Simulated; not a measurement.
# PbNiF6, PBE with spin-orbit coupling: a self-consistent calculation at fixed positions

Program: an electronic-structure code (development build), plane waves with its own PAW datasets. The cell is strained, with displaced atoms. It was generated, and needn't be a real material.

## Input

Lengths are in Å, energies in eV and positions fractional. Keys for the starting density, mixing and convergence are left out.

```yaml
crystal:
  lattice:
    - [2.581543, 4.4688, -0.001061]
    - [-2.581825, 4.468963, -0.000738]
    - [-0.000195, -2.980181, 4.62362]
  atoms:
    - { symbol: Pb, position: [0.488112, 0.502613, 0.492715] }
    - { symbol: Ni, position: [0.013952, 0.996698, 0.002612] }
    - { symbol: F, position: [0.221137, 0.618169, 0.757709] }
    - { symbol: F, position: [0.904222, 0.263208, 0.767552] }
    - { symbol: F, position: [0.61609, 0.891277, 0.749001] }
    - { symbol: F, position: [0.768522, 0.362918, 0.224069] }
    - { symbol: F, position: [0.106071, 0.746554, 0.227552] }
    - { symbol: F, position: [0.379986, 0.098967, 0.234648] }
kpoints:
  mp_grid: { grid: [4, 4, 4], shift: [0.0, 0.0, 0.5] }
magnetization:
  noncollinear: true
  spin_orbit: true
scf:
  occupations: { method: cold, width: 0.0809 }
hamiltonian:
  pseudopotentials: { kind: paw_fr }
  xc: pbe
total_charge: 1
basis:
  ecutwfc: 420
```

## Result

- Free energy: -22636.5152 eV per cell, -2829.5644 eV per atom (its zero depends on the PAW datasets)
- Energy extrapolated to zero smearing: -22636.5147 eV per cell
- Valence electrons: 73
- k-points at the start of the run: 32
- Spin: spinor wavefunctions, with every site's spin moment under 0.01 μB

Electrons near each atom are the smooth valence density's integral over a sphere (radii in Å: Pb 1.40, Ni 1.38, F 0.96). The spheres may overlap, only waves up to 11 Å⁻¹ are summed, and the values aren't ionic charges.

| Atom | Electrons |
|---|---|
| Pb 1 | 12.03 |
| Ni 2 | 17.86 |
| F 3 | 6.63 |
| F 4 | 6.61 |
| F 5 | 6.63 |
| F 6 | 6.63 |
| F 7 | 6.66 |
| F 8 | 6.65 |

Long-wave Fourier components of the smooth valence density, as its integral over the cell times exp(-iG·r), in electrons:

| h k l | d, Å | Re | Im |
|---|---|---|---|
| 0 0 1 | 4.623 | 8.84 | -0.56 |
| 0 1 0 | 4.255 | 6.04 | 0.27 |
| 1 0 0 | 4.255 | 8.11 | -2.37 |
| 1 1 -1 | 4.254 | 7.17 | 0.24 |
| 1 0 -1 | 3.758 | 27.5 | -1.17 |
| 0 1 -1 | 3.758 | 26.6 | 0.39 |
| 1 1 0 | 3.756 | 25.0 | -0.73 |
| 1 1 -2 | 2.740 | 17.7 | -0.46 |
| 0 1 1 | 2.740 | 15.6 | -1.34 |
| 1 0 1 | 2.740 | 17.2 | 0.01 |
| 1 -1 0 | 2.582 | 2.52 | -0.52 |
| 1 2 -1 | 2.581 | 4.88 | -0.06 |
| 2 1 -1 | 2.580 | 5.50 | -1.19 |
| 1 0 -2 | 2.357 | 4.21 | -0.55 |

A later search on this cell and these settings reached a state 35 meV per atom lower, so the state above isn't the ground state.
